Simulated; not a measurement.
# Ga3Dy, r2SCAN +U with spin-orbit coupling: a self-consistent calculation at fixed positions

Program: an electronic-structure code (development build), plane waves with its own PAW datasets. The cell matches entry 1524226 of the Crystallography Open Database, at 0.999 times its volume per atom.

## Input

Lengths are in Å, energies in eV and positions fractional. Keys for the starting density, mixing and convergence are left out.

```yaml
crystal:
  lattice:
    - [4.26907, 0.0, 0.0]
    - [0.0, 4.26907, 0.0]
    - [0.0, 0.0, 4.26907]
  atoms:
    - { symbol: Ga, position: [0.0, 0.5, 0.5] }
    - { symbol: Ga, position: [0.5, 0.0, 0.5] }
    - { symbol: Ga, position: [0.5, 0.5, 0.0] }
    - { symbol: Dy, position: [0.0, 0.0, 0.0] }
kpoints:
  mp_grid: { grid: [4, 4, 4], shift: [0.5, 0.5, 0.5] }
magnetization:
  noncollinear: true
  spin_orbit: true
scf:
  occupations: { method: fermi_dirac }
hamiltonian:
  pseudopotentials: { kind: paw_fr }
  xc: r2scan
  hubbard:
    projectors: all-electron-ortho-atomic
    sites: [{ species: Dy, l: f, u_eff: 5.16 }]
basis:
  ecutwfc: 500
```

## Result

- Free energy: -21957.4827 eV per cell, -5489.3707 eV per atom (its zero depends on the PAW datasets)
- Energy extrapolated to zero smearing: -21957.4378 eV per cell
- Valence electrons: 59
- k-points at the start of the run: 32 (the crystal's symmetry wasn't imposed)
- Spin: spinor wavefunctions, with every site's spin moment under 0.01 μB

Electrons near each atom are the smooth valence density's integral over a sphere (radii in Å: Ga 1.40, Dy 1.40). The spheres may overlap, only waves up to 11 Å⁻¹ are summed, and the values aren't ionic charges.

| Atom | Electrons |
|---|---|
| Ga 1 | 11.86 |
| Ga 2 | 11.86 |
| Ga 3 | 11.86 |
| Dy 4 | 17.95 |

Eigenvalues of the Hubbard occupation matrices (spin and orbital together):

- Dy 4 4f: 0.00 0.00 0.00 0.00 0.88 0.88 0.98 0.98 0.99 0.99 0.99 0.99 0.99 0.99

Long-wave Fourier components of the smooth valence density, as its integral over the cell times exp(-iG·r), in electrons:

| h k l | d, Å | Re | Im |
|---|---|---|---|
| 0 0 1 | 4.269 | 4.94 | 0.00 |
| 0 1 0 | 4.269 | 4.94 | 0.00 |
| 1 0 0 | 4.269 | 4.94 | 0.00 |
| 0 1 1 | 3.019 | 3.59 | 0.00 |
| 0 1 -1 | 3.019 | 3.59 | 0.00 |
| 1 0 1 | 3.019 | 3.59 | 0.00 |
| 1 0 -1 | 3.019 | 3.59 | 0.00 |
| 1 1 0 | 3.019 | 3.59 | 0.00 |
| 1 -1 0 | 3.019 | 3.59 | 0.00 |
| 1 1 1 | 2.465 | 34.9 | 0.00 |
| 1 1 -1 | 2.465 | 34.9 | 0.00 |
| 1 -1 1 | 2.465 | 34.9 | 0.00 |
| 1 -1 -1 | 2.465 | 34.9 | 0.00 |
| 0 0 2 | 2.135 | 31.2 | 0.00 |

A later search on this cell and these settings reached a state 1370 meV per atom lower, so the state above isn't the ground state. An open f shell has many self-consistent states, and a run often ends in a higher one.
